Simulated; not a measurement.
# YB2Ru2Tb, a composed functional: a self-consistent calculation at fixed positions

Program: an electronic-structure code (development build), plane waves with its own PAW datasets. The cell is a crystal's, with a point defect. It was generated, and needn't be a real material.

## Input

Lengths are in Å, energies in eV and positions fractional. Keys for the starting density, mixing and convergence are left out.

```yaml
crystal:
  lattice:
    - [5.809238, 0.079356, 0.199626]
    - [-2.835895, 5.076683, 0.03753]
    - [0.110284, 0.087614, 3.206678]
  atoms:
    - { symbol: "Y", position: [0.982065, 0.01121, 0.981379] }
    - { symbol: B, position: [0.346397, 0.639458, 0.018229] }
    - { symbol: B, position: [0.668428, 0.350648, 0.994355] }
    - { symbol: Ru, position: [0.516883, 0.019476, 0.459422] }
    - { symbol: Ru, position: [0.464179, 0.479948, 0.456039] }
    - { symbol: Tb, position: [0.00172, 0.496477, 0.510614] }
kpoints:
  mp_grid: { grid: [4, 4, 6], shift: [0.0, 0.5, 0.0] }
magnetization:
  spin_polarized: false
scf:
  occupations: { method: fermi_dirac }
  lower_state_search: standard
hamiltonian:
  pseudopotentials: { kind: paw }
  xc: { exchange: r2scan, correlation: pbe }
basis:
  ecutwfc: 500
```

## Result

- Free energy: -25901.9032 eV per cell, -4316.9839 eV per atom (its zero depends on the PAW datasets)
- Energy extrapolated to zero smearing: -25901.8398 eV per cell
- Valence electrons: 68
- k-points at the start of the run: 48
- Spin: not polarised

Electrons near each atom are the smooth valence density's integral over a sphere (radii in Å: Y 1.40, B 1.15, Ru 1.40, Tb 1.40). The spheres may overlap, only waves up to 11 Å⁻¹ are summed, and the values aren't ionic charges.

| Atom | Electrons |
|---|---|
| Y 1 | 8.86 |
| B 2 | 3.00 |
| B 3 | 2.94 |
| Ru 4 | 15.08 |
| Ru 5 | 15.41 |
| Tb 6 | 17.38 |

Long-wave Fourier components of the smooth valence density, as its integral over the cell times exp(-iG·r), in electrons:

| h k l | d, Å | Re | Im |
|---|---|---|---|
| 0 1 0 | 5.109 | -10.4 | -4.35 |
| 1 0 0 | 5.096 | -5.03 | -0.69 |
| 1 -1 0 | 4.991 | -9.22 | 3.24 |
| 0 0 1 | 3.198 | -23.4 | -4.12 |
| 1 1 0 | 2.969 | -4.05 | 5.50 |
| 1 -2 0 | 2.906 | 0.11 | -0.70 |
| 2 -1 0 | 2.899 | -3.53 | -2.24 |
| 1 0 1 | 2.820 | 9.24 | 7.88 |
| 0 1 1 | 2.777 | 13.5 | 2.15 |
| 1 -1 1 | 2.733 | 14.7 | -0.59 |
| 1 -1 -1 | 2.654 | 13.7 | 0.09 |
| 0 1 -1 | 2.648 | 13.7 | 1.89 |
| 1 0 -1 | 2.610 | 9.33 | -3.98 |
| 0 2 0 | 2.555 | 29.8 | -0.27 |

This state isn't known to be the ground state.
